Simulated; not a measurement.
# F6MgFe, r2SCAN: a self-consistent calculation at fixed positions

Program: an electronic-structure code (development build), plane waves with its own PAW datasets. The cell is a known structure type with other elements put in, at an estimated volume. It was generated, and needn't be a real material.

## Input

Lengths are in Å, energies in eV and positions fractional. Keys for the starting density, mixing and convergence are left out.

```yaml
crystal:
  lattice:
    - [2.43878261, 4.22408899, 0.0]
    - [-2.43878261, 4.22408899, 0.0]
    - [0.0, -2.816059, 4.40090563]
  atoms:
    - { symbol: F, position: [0.244, 0.624, 0.775] }
    - { symbol: F, position: [0.907, 0.244, 0.775] }
    - { symbol: F, position: [0.624, 0.907, 0.775] }
    - { symbol: F, position: [0.756, 0.376, 0.225] }
    - { symbol: F, position: [0.093, 0.756, 0.225] }
    - { symbol: F, position: [0.376, 0.093, 0.225] }
    - { symbol: Mg, position: [0.5, 0.5, 0.5] }
    - { symbol: Fe, position: [0.0, 0.0, 0.0] }
kpoints:
  mp_grid: { grid: [5, 5, 4], shift: [0.0, 0.0, 0.5] }
magnetization:
  spin_polarized: false
scf:
  occupations: { method: fermi_dirac }
  lower_state_search: "off"
hamiltonian:
  pseudopotentials: { kind: paw }
  xc: r2scan
basis:
  ecutwfc: 500
```

## Result

- Free energy: -11274.3428 eV per cell, -1409.2928 eV per atom (its zero depends on the PAW datasets)
- Energy extrapolated to zero smearing: -11274.1753 eV per cell
- Valence electrons: 68
- k-points at the start of the run: 50
- Spin: not polarised

Electrons near each atom are the smooth valence density's integral over a sphere (radii in Å: F 0.96, Mg 1.40, Fe 1.40). The spheres may overlap, only waves up to 11 Å⁻¹ are summed, and the values aren't ionic charges.

| Atom | Electrons |
|---|---|
| F 1 | 6.74 |
| F 2 | 6.74 |
| F 3 | 6.74 |
| F 4 | 6.74 |
| F 5 | 6.74 |
| F 6 | 6.74 |
| Mg 7 | 9.55 |
| Fe 8 | 17.63 |

Long-wave Fourier components of the smooth valence density, as its integral over the cell times exp(-iG·r), in electrons:

| h k l | d, Å | Re | Im |
|---|---|---|---|
| 0 0 1 | 4.401 | 10.9 | 0.00 |
| 0 1 0 | 4.023 | 6.80 | 0.00 |
| 1 1 -1 | 4.023 | 6.80 | 0.00 |
| 1 0 0 | 4.023 | 6.80 | 0.00 |
| 1 1 0 | 3.558 | 22.8 | 0.00 |
| 0 1 -1 | 3.558 | 22.8 | 0.00 |
| 1 0 -1 | 3.558 | 22.8 | 0.00 |
| 0 1 1 | 2.601 | 14.5 | 0.00 |
| 1 0 1 | 2.601 | 14.5 | 0.00 |
| 1 1 -2 | 2.601 | 14.5 | 0.00 |
| 1 2 -1 | 2.439 | 2.33 | 0.00 |
| 2 1 -1 | 2.439 | 2.33 | 0.00 |
| 1 -1 0 | 2.439 | 2.33 | 0.00 |
| 1 1 1 | 2.239 | 2.33 | 0.00 |

This state isn't known to be the ground state.
